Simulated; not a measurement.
# Cu4Sc4O8, PBE +U: a self-consistent calculation at fixed positions

Program: an electronic-structure code (development build), plane waves with its own PAW datasets. The cell matches entry 4000161 of the Crystallography Open Database, at 1.010 times its volume per atom.

## Input

Lengths are in Å, energies in eV and positions fractional. Keys for the starting density, mixing and convergence are left out.

```yaml
crystal:
  lattice:
    - [3.22840957, 0.0, 0.0]
    - [-1.61420478, 2.79588116, 0.0]
    - [0.0, 0.0, 22.88876456]
  atoms:
    - { symbol: Cu, position: [0.3333, 0.6667, 0.125] }
    - { symbol: Cu, position: [0.3333, 0.6667, 0.625] }
    - { symbol: Cu, position: [0.6666, 0.3333, 0.375] }
    - { symbol: Cu, position: [0.6666, 0.3333, 0.875] }
    - { symbol: Sc, position: [0.0, 0.0, 0.0] }
    - { symbol: Sc, position: [0.0, 0.0, 0.5] }
    - { symbol: Sc, position: [0.0, 0.0, 0.25] }
    - { symbol: Sc, position: [0.0, 0.0, 0.75] }
    - { symbol: O, position: [0.3333, 0.6667, 0.04475] }
    - { symbol: O, position: [0.3333, 0.6667, 0.54475] }
    - { symbol: O, position: [0.6666, 0.3333, 0.29475] }
    - { symbol: O, position: [0.6666, 0.3333, 0.79475] }
    - { symbol: O, position: [0.3333, 0.6667, 0.20525] }
    - { symbol: O, position: [0.3333, 0.6667, 0.70525] }
    - { symbol: O, position: [0.6667, 0.3334, 0.45525] }
    - { symbol: O, position: [0.6667, 0.3334, 0.95525] }
kpoints:
  mp_grid: { grid: [6, 6, 1], shift: [0.0, 0.0, 0.5] }
magnetization:
  spin_polarized: true
scf:
  occupations: { method: fermi_dirac }
hamiltonian:
  pseudopotentials: { kind: paw }
  xc: pbe
  hubbard:
    projectors: all-electron-ortho-atomic
    sites:
      - { species: Cu, l: d, u_eff: 6.46 }
      - { species: O, l: p, u_eff: 1.26 }
basis:
  ecutwfc: 420
```

## Result

- Free energy: -39594.3732 eV per cell, -2474.6483 eV per atom (its zero depends on the PAW datasets)
- Energy extrapolated to zero smearing: -39594.3732 eV per cell
- Valence electrons: 168
- k-points at the start of the run: 20
- Spin: collinear, with every site's spin moment under 0.01 μB

Electrons near each atom are the smooth valence density's integral over a sphere (radii in Å: Cu 1.40, Sc 1.40, O 0.95). The spheres may overlap, only waves up to 11 Å⁻¹ are summed, and the values aren't ionic charges.

| Atom | Electrons |
|---|---|
| Cu 1 | 19.02 |
| Cu 2 | 19.02 |
| Cu 3 | 19.02 |
| Cu 4 | 19.02 |
| Sc 5 | 9.90 |
| Sc 6 | 9.90 |
| Sc 7 | 9.90 |
| Sc 8 | 9.90 |
| O 9 | 5.78 |
| O 10 | 5.78 |
| O 11 | 5.78 |
| O 12 | 5.78 |
| O 13 | 5.78 |
| O 14 | 5.78 |
| O 15 | 5.78 |
| O 16 | 5.78 |

Long-wave Fourier components of the smooth valence density, as its integral over the cell times exp(-iG·r), in electrons:

| h k l | d, Å | Re | Im |
|---|---|---|---|
| 0 0 4 | 5.722 | -14.3 | 0.00 |
| 0 0 8 | 2.861 | 59.6 | 0.00 |
| 1 0 0 | 2.796 | -22.0 | -0.01 |
| 1 -1 0 | 2.796 | -22.0 | -0.01 |
| 0 1 0 | 2.796 | -21.9 | 0.00 |
| 1 0 2 | 2.716 | -63.7 | -0.02 |
| 1 0 -2 | 2.716 | 63.7 | 0.02 |
| 1 -1 2 | 2.716 | 63.7 | 0.02 |
| 1 -1 -2 | 2.716 | -63.7 | -0.02 |
| 0 1 2 | 2.716 | 63.7 | 0.00 |
| 0 1 -2 | 2.716 | -63.7 | 0.00 |
| 1 0 4 | 2.512 | 41.2 | 0.01 |
| 1 0 -4 | 2.512 | 41.2 | 0.00 |
| 1 -1 4 | 2.512 | 41.2 | 0.01 |

This state isn't known to be the ground state.
